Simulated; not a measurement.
# Si2Mn2P2F2, PBE with spin-orbit coupling: a self-consistent calculation at fixed positions

Program: an electronic-structure code (development build), plane waves with its own PAW datasets. The cell is a known structure type with other elements put in, at an estimated volume. It was generated, and needn't be a real material.

## Input

Lengths are in Å, energies in eV and positions fractional. Keys for the starting density, mixing and convergence are left out.

```yaml
crystal:
  lattice:
    - [3.74263615, 0.0, 0.0]
    - [0.0, 3.74263615, 0.0]
    - [0.0, 0.0, 8.51105963]
  atoms:
    - { symbol: Si, position: [0.25, 0.25, 0.33343] }
    - { symbol: Si, position: [0.75, 0.75, 0.66657] }
    - { symbol: Mn, position: [0.25, 0.75, 0.0], spin: 4.5, spin_axis: [0.0, 0.0, 1.0] }
    - { symbol: Mn, position: [0.75, 0.25, 0.0], spin: 4.5, spin_axis: [0.0, 0.0, 1.0] }
    - { symbol: P, position: [0.75, 0.75, 0.1444] }
    - { symbol: P, position: [0.25, 0.25, 0.8556] }
    - { symbol: F, position: [0.25, 0.75, 0.5] }
    - { symbol: F, position: [0.75, 0.25, 0.5] }
kpoints:
  mp_grid: { grid: [5, 5, 2], shift: [0.0, 0.0, 0.0] }
magnetization:
  noncollinear: true
  spin_orbit: true
scf:
  occupations: { method: fermi_dirac, width: 0.0101 }
hamiltonian:
  pseudopotentials: { kind: paw_fr }
  xc: pbe
total_charge: -1
basis:
  ecutwfc: 420
```

## Result

- Free energy: -12186.5628 eV per cell, -1523.3204 eV per atom (its zero depends on the PAW datasets)
- Energy extrapolated to zero smearing: -12186.5620 eV per cell
- Valence electrons: 63
- k-points at the start of the run: 12
- Spin: spinor wavefunctions
- Total spin moment of the cell: about (0.0, 0.0, 2.5) μB

Electrons near each atom are the smooth valence density's integral over a sphere (radii in Å: Si 1.40, Mn 1.40, P 1.39, F 0.96). The spheres may overlap, only waves up to 11 Å⁻¹ are summed, and the values aren't ionic charges. The spin moments are the program's own, under a smooth weight round each atom that overlaps its neighbours', so an atom can show some of a neighbour's spin and they needn't add up to the total.

| Atom | Electrons | Spin moment (x, y, z), μB |
|---|---|---|
| Si 1 | 2.70 | 0.00, 0.00, -0.02 |
| Si 2 | 2.70 | 0.00, 0.00, -0.02 |
| Mn 3 | 15.30 | 0.00, 0.00, 1.20 |
| Mn 4 | 15.30 | 0.00, 0.00, 1.20 |
| P 5 | 5.11 | 0.00, 0.00, 0.04 |
| P 6 | 5.11 | 0.00, 0.00, 0.04 |
| F 7 | 6.68 | 0.00, 0.00, -0.01 |
| F 8 | 6.68 | 0.00, 0.00, -0.01 |

Long-wave Fourier components of the smooth valence density, as its integral over the cell times exp(-iG·r), in electrons:

| h k l | d, Å | Re | Im |
|---|---|---|---|
| 0 0 1 | 8.511 | 17.1 | 0.00 |
| 0 0 2 | 4.255 | 33.5 | 0.00 |
| 0 1 1 | 3.426 | 1.31 | 0.00 |
| 0 1 -1 | 3.426 | -1.31 | 0.00 |
| 1 0 1 | 3.426 | 1.31 | 0.00 |
| 1 0 -1 | 3.426 | -1.31 | 0.00 |
| 0 0 3 | 2.837 | 8.37 | 0.00 |
| 0 1 2 | 2.810 | 4.23 | 0.00 |
| 0 1 -2 | 2.810 | -4.23 | 0.00 |
| 1 0 2 | 2.810 | 4.23 | 0.00 |
| 1 0 -2 | 2.810 | -4.23 | 0.00 |
| 1 1 0 | 2.646 | 25.5 | 0.00 |
| 1 -1 0 | 2.646 | -25.5 | 0.00 |
| 1 1 1 | 2.527 | 7.76 | 0.00 |

This state isn't known to be the ground state.
